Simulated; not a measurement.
# K2TiCl6, LDA +U: a self-consistent calculation at fixed positions

Program: an electronic-structure code (development build), plane waves with its own PAW datasets. The cell is a known structure type with other elements put in, at an estimated volume. It was generated, and needn't be a real material.

## Input

Lengths are in Å, energies in eV and positions fractional. Keys for the starting density, mixing and convergence are left out.

```yaml
crystal:
  lattice:
    - [0.0, 4.84528103, 4.84528103]
    - [4.84528103, 0.0, 4.84528103]
    - [4.84528103, 4.84528103, 0.0]
  atoms:
    - { symbol: K, position: [0.25, 0.25, 0.25] }
    - { symbol: K, position: [0.75, 0.75, 0.75] }
    - { symbol: Ti, position: [0.0, 0.0, 0.0] }
    - { symbol: Cl, position: [0.755, 0.245, 0.245] }
    - { symbol: Cl, position: [0.245, 0.755, 0.245] }
    - { symbol: Cl, position: [0.245, 0.755, 0.755] }
    - { symbol: Cl, position: [0.755, 0.245, 0.755] }
    - { symbol: Cl, position: [0.245, 0.245, 0.755] }
    - { symbol: Cl, position: [0.755, 0.755, 0.245] }
kpoints:
  mp_grid: { grid: [3, 3, 3], shift: [0.0, 0.0, 0.0] }
magnetization:
  spin_polarized: false
scf:
  occupations: { method: fermi_dirac }
hamiltonian:
  pseudopotentials: { kind: paw }
  xc: lda
  hubbard:
    projectors: all-electron-ortho-atomic
    sites: [{ species: Ti, l: d, u_eff: 2.8 }]
basis:
  ecutwfc: 420
```

## Result

- Free energy: -11720.8162 eV per cell, -1302.3129 eV per atom (its zero depends on the PAW datasets)
- Energy extrapolated to zero smearing: -11720.8162 eV per cell
- Valence electrons: 72
- k-points at the start of the run: 4
- Spin: not polarised

Electrons near each atom are the smooth valence density's integral over a sphere (radii in Å: K 1.40, Ti 1.40, Cl 1.28). The spheres may overlap, only waves up to 11 Å⁻¹ are summed, and the values aren't ionic charges.

| Atom | Electrons |
|---|---|
| K 1 | 7.79 |
| K 2 | 7.79 |
| Ti 3 | 10.95 |
| Cl 4 | 6.19 |
| Cl 5 | 6.19 |
| Cl 6 | 6.19 |
| Cl 7 | 6.19 |
| Cl 8 | 6.19 |
| Cl 9 | 6.19 |

Eigenvalues of the Hubbard occupation matrices (for one spin):

- Ti 3 3d: 0.16 0.16 0.16 0.36 0.36

Long-wave Fourier components of the smooth valence density, as its integral over the cell times exp(-iG·r), in electrons:

| h k l | d, Å | Re | Im |
|---|---|---|---|
| 0 0 1 | 5.595 | 11.0 | 0.00 |
| 0 1 0 | 5.595 | 11.0 | 0.00 |
| 1 0 0 | 5.595 | 11.0 | 0.00 |
| 1 1 1 | 5.595 | 11.0 | 0.00 |
| 0 1 1 | 4.845 | 6.51 | 0.00 |
| 1 0 1 | 4.845 | 6.51 | 0.00 |
| 1 1 0 | 4.845 | 6.51 | 0.00 |
| 0 1 -1 | 3.426 | 10.7 | 0.00 |
| 1 0 -1 | 3.426 | 10.7 | 0.00 |
| 1 1 2 | 3.426 | 10.7 | 0.00 |
| 1 2 1 | 3.426 | 10.7 | 0.00 |
| 1 -1 0 | 3.426 | 10.7 | 0.00 |
| 2 1 1 | 3.426 | 10.7 | 0.00 |
| 0 1 2 | 2.922 | 6.71 | 0.00 |

This state isn't known to be the ground state.
